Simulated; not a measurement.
# SiBa2O4, PBE: a self-consistent calculation at fixed positions

Program: an electronic-structure code (development build), plane waves with its own PAW datasets. The cell is a known structure type with other elements put in, at an estimated volume. It was generated, and needn't be a real material.

## Input

Lengths are in Å, energies in eV and positions fractional. Keys for the starting density, mixing and convergence are left out.

```yaml
crystal:
  lattice:
    - [0.0, 3.986863, 0.0]
    - [3.986863, 0.0, 0.0]
    - [1.993431, 1.993431, -6.405044]
  atoms:
    - { symbol: Si, position: [0.0, 0.0, 0.0] }
    - { symbol: Ba, position: [0.355, 0.355, 0.29] }
    - { symbol: Ba, position: [0.645, 0.645, 0.71] }
    - { symbol: O, position: [0.0, 0.5, 0.0] }
    - { symbol: O, position: [0.5, 0.0, 0.0] }
    - { symbol: O, position: [0.155, 0.155, 0.69] }
    - { symbol: O, position: [0.845, 0.845, 0.31] }
kpoints:
  mp_grid: { grid: [5, 5, 3], shift: [0.0, 0.0, 0.5] }
magnetization:
  spin_polarized: false
scf:
  occupations: { method: fermi_dirac, width: 0.041 }
  lower_state_search: "off"
hamiltonian:
  pseudopotentials: { kind: paw }
  xc: pbe
basis:
  ecutwfc: 420
```

## Result

- Free energy: -14812.3790 eV per cell, -2116.0541 eV per atom (its zero depends on the PAW datasets)
- Energy extrapolated to zero smearing: -14812.3790 eV per cell
- Valence electrons: 48
- k-points at the start of the run: 24
- Spin: not polarised

Electrons near each atom are the smooth valence density's integral over a sphere (radii in Å: Si 1.40, Ba 1.40, O 0.95). The spheres may overlap, only waves up to 11 Å⁻¹ are summed, and the values aren't ionic charges.

| Atom | Electrons |
|---|---|
| Si 1 | 3.95 |
| Ba 2 | 7.47 |
| Ba 3 | 7.47 |
| O 4 | 5.71 |
| O 5 | 5.71 |
| O 6 | 5.64 |
| O 7 | 5.64 |

Long-wave Fourier components of the smooth valence density, as the integral over the cell of the density times exp(-iG·r), in electrons:

| h k l | d, Å | Re | Im |
|---|---|---|---|
| 0 0 1 | 6.405 | 6.28 | 0.00 |
| 0 1 1 | 3.807 | 1.17 | 0.00 |
| 1 0 1 | 3.807 | 1.17 | 0.00 |
| 0 1 0 | 3.807 | 1.17 | 0.00 |
| 1 0 0 | 3.807 | 1.17 | 0.00 |
| 0 0 2 | 3.203 | -3.45 | 0.00 |
| 0 1 2 | 2.914 | -1.96 | 0.00 |
| 0 1 -1 | 2.914 | -1.96 | 0.00 |
| 1 0 2 | 2.914 | -1.96 | 0.00 |
| 1 0 -1 | 2.914 | -1.96 | 0.00 |
| 1 1 1 | 2.819 | 6.89 | 0.00 |
| 1 -1 0 | 2.819 | 6.89 | 0.00 |
| 1 1 0 | 2.580 | -11.9 | 0.00 |
| 1 1 2 | 2.580 | -11.9 | 0.00 |

This state isn't known to be the ground state.
